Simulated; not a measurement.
# Rh2H8Zr4, r2SCAN: a self-consistent calculation at fixed positions

Program: an electronic-structure code (development build), plane waves with its own PAW datasets. The cell is a known structure type with other elements put in, at an estimated volume. It was generated, and needn't be a real material.

## Input

Lengths are in Å, energies in eV and positions fractional. Keys for the starting density, mixing and convergence are left out.

```yaml
crystal:
  lattice:
    - [4.873686, 0.0, 0.0]
    - [0.0, 4.873686, 0.0]
    - [0.0, 0.0, 7.059075]
  atoms:
    - { symbol: Rh, position: [0.0, 0.0, 0.0] }
    - { symbol: Rh, position: [0.5, 0.5, 0.5] }
    - { symbol: H, position: [0.201, 0.201, 0.0] }
    - { symbol: H, position: [0.299, 0.701, 0.5] }
    - { symbol: H, position: [0.799, 0.799, 0.0] }
    - { symbol: H, position: [0.701, 0.299, 0.5] }
    - { symbol: H, position: [0.0, 0.0, 0.195] }
    - { symbol: H, position: [0.5, 0.5, 0.695] }
    - { symbol: H, position: [0.5, 0.5, 0.305] }
    - { symbol: H, position: [0.0, 0.0, 0.805] }
    - { symbol: Zr, position: [0.0, 0.5, 0.25] }
    - { symbol: Zr, position: [0.0, 0.5, 0.75] }
    - { symbol: Zr, position: [0.5, 0.0, 0.25] }
    - { symbol: Zr, position: [0.5, 0.0, 0.75] }
kpoints:
  mp_grid: { grid: [4, 4, 3], shift: [0.0, 0.0, 0.0] }
magnetization:
  spin_polarized: false
scf:
  occupations: { method: fermi_dirac }
  lower_state_search: "off"
hamiltonian:
  pseudopotentials: { kind: paw }
  xc: r2scan
basis:
  ecutwfc: 500
```

## Result

- Free energy: -29735.0175 eV per cell, -2123.9298 eV per atom (its zero depends on the PAW datasets)
- Energy extrapolated to zero smearing: -29734.8882 eV per cell
- Valence electrons: 90
- k-points at the start of the run: 12
- Spin: not polarised

Electrons near each atom are the smooth valence density's integral over a sphere (radii in Å: Rh 1.40, H 0.66, Zr 1.40). The spheres may overlap, only waves up to 11 Å⁻¹ are summed, and the values aren't ionic charges.

| Atom | Electrons |
|---|---|
| Rh 1 | 17.76 |
| Rh 2 | 17.76 |
| H 3 | 0.90 |
| H 4 | 0.90 |
| H 5 | 0.90 |
| H 6 | 0.90 |
| H 7 | 0.91 |
| H 8 | 0.91 |
| H 9 | 0.91 |
| H 10 | 0.91 |
| Zr 11 | 9.80 |
| Zr 12 | 9.80 |
| Zr 13 | 9.80 |
| Zr 14 | 9.80 |

Long-wave Fourier components of the smooth valence density, as its integral over the cell times exp(-iG·r), in electrons:

| h k l | d, Å | Re | Im |
|---|---|---|---|
| 0 1 1 | 4.011 | 28.1 | 0.00 |
| 0 1 -1 | 4.011 | 28.1 | 0.00 |
| 1 0 1 | 4.011 | 28.1 | 0.00 |
| 1 0 -1 | 4.011 | 28.1 | 0.00 |
| 0 0 2 | 3.530 | -2.43 | 0.00 |
| 1 1 0 | 3.446 | -0.07 | 0.00 |
| 1 -1 0 | 3.446 | -0.07 | 0.00 |
| 1 1 1 | 3.097 | -2.20 | 0.00 |
| 1 1 -1 | 3.097 | -2.20 | 0.00 |
| 1 -1 1 | 3.097 | 2.20 | 0.00 |
| 1 -1 -1 | 3.097 | 2.20 | 0.00 |
| 1 1 2 | 2.466 | 34.1 | 0.00 |
| 1 1 -2 | 2.466 | 34.1 | 0.00 |
| 1 -1 2 | 2.466 | 34.1 | 0.00 |

This state isn't known to be the ground state.
